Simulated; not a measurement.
# Co6Y2, LDA: a self-consistent calculation at fixed positions

Program: an electronic-structure code (development build), plane waves with its own PAW datasets. The cell is a known structure type with other elements put in, at an estimated volume. It was generated, and needn't be a real material.

## Input

Lengths are in Å, energies in eV and positions fractional. Keys for the starting density, mixing and convergence are left out.

```yaml
crystal:
  lattice:
    - [2.721128, 4.713132, 0.0]
    - [-2.721128, 4.713132, 0.0]
    - [0.0, 0.0, 4.379315]
  atoms:
    - { symbol: Co, position: [0.833, 0.833, 0.25] }
    - { symbol: Co, position: [0.167, 0.666, 0.75] }
    - { symbol: Co, position: [0.334, 0.833, 0.25] }
    - { symbol: Co, position: [0.167, 0.167, 0.75] }
    - { symbol: Co, position: [0.833, 0.334, 0.25] }
    - { symbol: Co, position: [0.666, 0.167, 0.75] }
    - { symbol: "Y", position: [0.3333, 0.3334, 0.25] }
    - { symbol: "Y", position: [0.6666, 0.6667, 0.75] }
kpoints:
  mp_grid: { grid: [4, 4, 4], shift: [0.0, 0.0, 0.0] }
magnetization:
  spin_polarized: false
scf:
  occupations: { method: fermi_dirac }
  lower_state_search: "off"
hamiltonian:
  pseudopotentials: { kind: paw }
  xc: lda
basis:
  ecutwfc: 420
```

## Result

- Free energy: -37865.4152 eV per cell, -4733.1769 eV per atom (its zero depends on the PAW datasets)
- Energy extrapolated to zero smearing: -37865.1266 eV per cell
- Valence electrons: 124
- k-points at the start of the run: 21
- Spin: not polarised

Electrons near each atom are the smooth valence density's integral over a sphere (radii in Å: Co 1.39, Y 1.40). The spheres may overlap, only waves up to 11 Å⁻¹ are summed, and the values aren't ionic charges.

| Atom | Electrons |
|---|---|
| Co 1 | 16.70 |
| Co 2 | 16.70 |
| Co 3 | 16.70 |
| Co 4 | 16.70 |
| Co 5 | 16.70 |
| Co 6 | 16.70 |
| Y 7 | 9.39 |
| Y 8 | 9.39 |

Long-wave Fourier components of the smooth valence density, as its integral over the cell times exp(-iG·r), in electrons:

| h k l | d, Å | Re | Im |
|---|---|---|---|
| 1 1 0 | 4.713 | 6.77 | 0.00 |
| 0 1 0 | 4.713 | 6.77 | 0.00 |
| 1 0 0 | 4.713 | 6.77 | 0.00 |
| 1 1 1 | 3.208 | -12.8 | 0.00 |
| 1 1 -1 | 3.208 | 12.8 | 0.00 |
| 0 1 1 | 3.208 | 12.8 | 0.00 |
| 0 1 -1 | 3.208 | -12.8 | 0.00 |
| 1 0 1 | 3.208 | 12.8 | 0.00 |
| 1 0 -1 | 3.208 | -12.8 | 0.00 |
| 1 2 0 | 2.721 | -14.4 | 0.00 |
| 2 1 0 | 2.721 | -14.4 | 0.00 |
| 1 -1 0 | 2.721 | -14.4 | 0.01 |
| 2 2 0 | 2.357 | -36.4 | 0.00 |
| 0 2 0 | 2.357 | -36.4 | 0.00 |

This state isn't known to be the ground state.
